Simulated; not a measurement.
# Rb4PbP2, r2SCAN: a self-consistent calculation at fixed positions

Program: an electronic-structure code (development build), plane waves with its own PAW datasets. The cell is a known structure type with other elements put in, at an estimated volume. It was generated, and needn't be a real material.

## Input

Lengths are in Å, energies in eV and positions fractional. Keys for the starting density, mixing and convergence are left out.

```yaml
crystal:
  lattice:
    - [5.889651, 0.0, 0.0]
    - [-2.944825, 5.100593, 0.0]
    - [0.0, -3.400391, 9.975631]
  atoms:
    - { symbol: Rb, position: [0.2075, 0.415, 0.6225] }
    - { symbol: Rb, position: [0.7925, 0.585, 0.3775] }
    - { symbol: Pb, position: [0.0, 0.0, 0.0] }
    - { symbol: P, position: [0.0933, 0.1866, 0.2799] }
    - { symbol: P, position: [0.9067, 0.8134, 0.7201] }
    - { symbol: Rb, position: [0.4019, 0.8038, 0.2057] }
    - { symbol: Rb, position: [0.5981, 0.1962, 0.7943] }
kpoints:
  mp_grid: { grid: [4, 4, 2], shift: [0.0, 0.5, 0.0] }
magnetization:
  spin_polarized: false
scf:
  occupations: { method: cold, width: 0.0818 }
  lower_state_search: "off"
hamiltonian:
  pseudopotentials: { kind: paw }
  xc: r2scan
basis:
  ecutwfc: 500
```

## Result

- Free energy: -26552.3303 eV per cell, -3793.1900 eV per atom (its zero depends on the PAW datasets)
- Energy extrapolated to zero smearing: -26552.3265 eV per cell
- Valence electrons: 60
- k-points at the start of the run: 12
- Spin: not polarised

Electrons near each atom are the smooth valence density's integral over a sphere (radii in Å: Rb 1.40, Pb 1.40, P 1.39). The spheres may overlap, only waves up to 11 Å⁻¹ are summed, and the values aren't ionic charges.

| Atom | Electrons |
|---|---|
| Rb 1 | 7.47 |
| Rb 2 | 7.47 |
| Pb 3 | 11.95 |
| P 4 | 4.23 |
| P 5 | 4.23 |
| Rb 6 | 7.47 |
| Rb 7 | 7.47 |

Long-wave Fourier components of the smooth valence density, as its integral over the cell times exp(-iG·r), in electrons:

| h k l | d, Å | Re | Im |
|---|---|---|---|
| 0 0 1 | 9.976 | 4.05 | 0.00 |
| 1 0 0 | 5.028 | 10.1 | 0.00 |
| 0 1 -1 | 5.028 | 10.1 | 0.00 |
| 1 -1 0 | 5.028 | 10.1 | 0.00 |
| 0 0 2 | 4.988 | -6.84 | 0.00 |
| 0 1 0 | 4.828 | 6.74 | 0.00 |
| 1 0 -1 | 4.828 | 6.74 | 0.00 |
| 1 -1 1 | 4.828 | 6.74 | 0.00 |
| 0 1 -2 | 4.214 | 1.89 | 0.00 |
| 1 0 1 | 4.214 | 1.89 | 0.00 |
| 1 -1 -1 | 4.214 | 1.89 | 0.00 |
| 0 1 1 | 3.882 | 25.2 | 0.00 |
| 1 0 -2 | 3.882 | 25.2 | 0.00 |
| 1 -1 2 | 3.882 | 25.2 | 0.00 |

This state isn't known to be the ground state.
